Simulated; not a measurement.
# NbC5H15, r2SCAN: a self-consistent calculation at fixed positions

Program: an electronic-structure code (development build), plane waves with its own PAW datasets. The system is an isolated atom, molecule or cluster in a periodic box.

## Input

Lengths are in Å, energies in eV and positions fractional. Keys for the starting density, mixing and convergence are left out.

```yaml
crystal:
  lattice:
    - [12.923851, 0.0, 0.0]
    - [0.0, 13.287355, 0.0]
    - [0.0, 0.0, 13.153899]
  atoms:
    - { symbol: Nb, position: [0.474873915, 0.492203324, 0.499898619] }
    - { symbol: C, position: [0.429592476, 0.548171459, 0.335503128] }
    - { symbol: H, position: [0.40407091, 0.492076116, 0.289589507] }
    - { symbol: H, position: [0.375368851, 0.60872339, 0.344593895] }
    - { symbol: H, position: [0.505808975, 0.588335578, 0.300280158] }
    - { symbol: C, position: [0.6424937, 0.434042118, 0.541495038] }
    - { symbol: H, position: [0.647562353, 0.357818441, 0.520495815] }
    - { symbol: H, position: [0.705255732, 0.473616907, 0.491163941] }
    - { symbol: H, position: [0.664539226, 0.446634767, 0.615443874] }
    - { symbol: C, position: [0.346596915, 0.49287854, 0.629616751] }
    - { symbol: H, position: [0.309849178, 0.422009002, 0.624071493] }
    - { symbol: H, position: [0.390583454, 0.50247185, 0.710410493] }
    - { symbol: H, position: [0.294744268, 0.554364606, 0.617652786] }
    - { symbol: C, position: [0.423348403, 0.329697062, 0.454540439] }
    - { symbol: H, position: [0.491772761, 0.286680913, 0.424674339] }
    - { symbol: H, position: [0.392972832, 0.291831729, 0.521162757] }
    - { symbol: H, position: [0.363775717, 0.338526236, 0.395885494] }
    - { symbol: C, position: [0.524592322, 0.655992354, 0.550312717] }
    - { symbol: H, position: [0.612138967, 0.667475728, 0.533820715] }
    - { symbol: H, position: [0.483568204, 0.713319087, 0.50792864] }
    - { symbol: H, position: [0.511765964, 0.66800434, 0.633937008] }
kpoints:
  mp_grid: { grid: [1, 1, 1], shift: [0.0, 0.0, 0.0] }
magnetization:
  spin_polarized: false
scf:
  occupations: { method: fermi_dirac }
  lower_state_search: "off"
hamiltonian:
  pseudopotentials: { kind: paw }
  xc: r2scan
basis:
  ecutwfc: 500
```

## Result

- Free energy: -6059.2637 eV per cell, -288.5364 eV per atom (its zero depends on the PAW datasets)
- Energy extrapolated to zero smearing: -6059.2597 eV per cell
- Valence electrons: 48
- k-points at the start of the run: 1
- Spin: not polarised

Electrons near each atom are the smooth valence density's integral over a sphere (radii in Å: Nb 1.40, C 1.06, H 0.66). The spheres may overlap, only waves up to 11 Å⁻¹ are summed, and the values aren't ionic charges.

| Atom | Electrons |
|---|---|
| Nb 1 | 10.88 |
| C 2 | 4.35 |
| H 3 | 0.97 |
| H 4 | 0.89 |
| H 5 | 0.74 |
| C 6 | 4.39 |
| H 7 | 0.92 |
| H 8 | 0.78 |
| H 9 | 0.95 |
| C 10 | 4.29 |
| H 11 | 0.91 |
| H 12 | 0.73 |
| H 13 | 0.89 |
| C 14 | 4.38 |
| H 15 | 0.82 |
| H 16 | 0.87 |
| H 17 | 0.86 |
| C 18 | 4.30 |
| H 19 | 0.78 |
| H 20 | 0.88 |
| H 21 | 0.83 |

Long-wave Fourier components of the smooth valence density, as its integral over the cell times exp(-iG·r), in electrons:

| h k l | d, Å | Re | Im |
|---|---|---|---|
| 0 1 0 | 13.287 | -37.6 | -1.71 |
| 0 0 1 | 13.154 | -39.0 | 1.03 |
| 1 0 0 | 12.924 | -38.1 | -6.88 |
| 0 1 1 | 9.348 | 29.1 | 1.39 |
| 0 1 -1 | 9.348 | 30.7 | 3.84 |
| 1 1 0 | 9.264 | 28.2 | 5.71 |
| 1 -1 0 | 9.264 | 30.4 | 5.66 |
| 1 0 1 | 9.219 | 30.2 | 4.47 |
| 1 0 -1 | 9.219 | 32.2 | 2.36 |
| 1 1 1 | 7.574 | -21.1 | -4.25 |
| 1 1 -1 | 7.574 | -23.6 | -2.78 |
| 1 -1 1 | 7.574 | -25.7 | -2.48 |
| 1 -1 -1 | 7.574 | -23.8 | -0.59 |
| 0 2 0 | 6.644 | 17.8 | 1.69 |

This state isn't known to be the ground state.
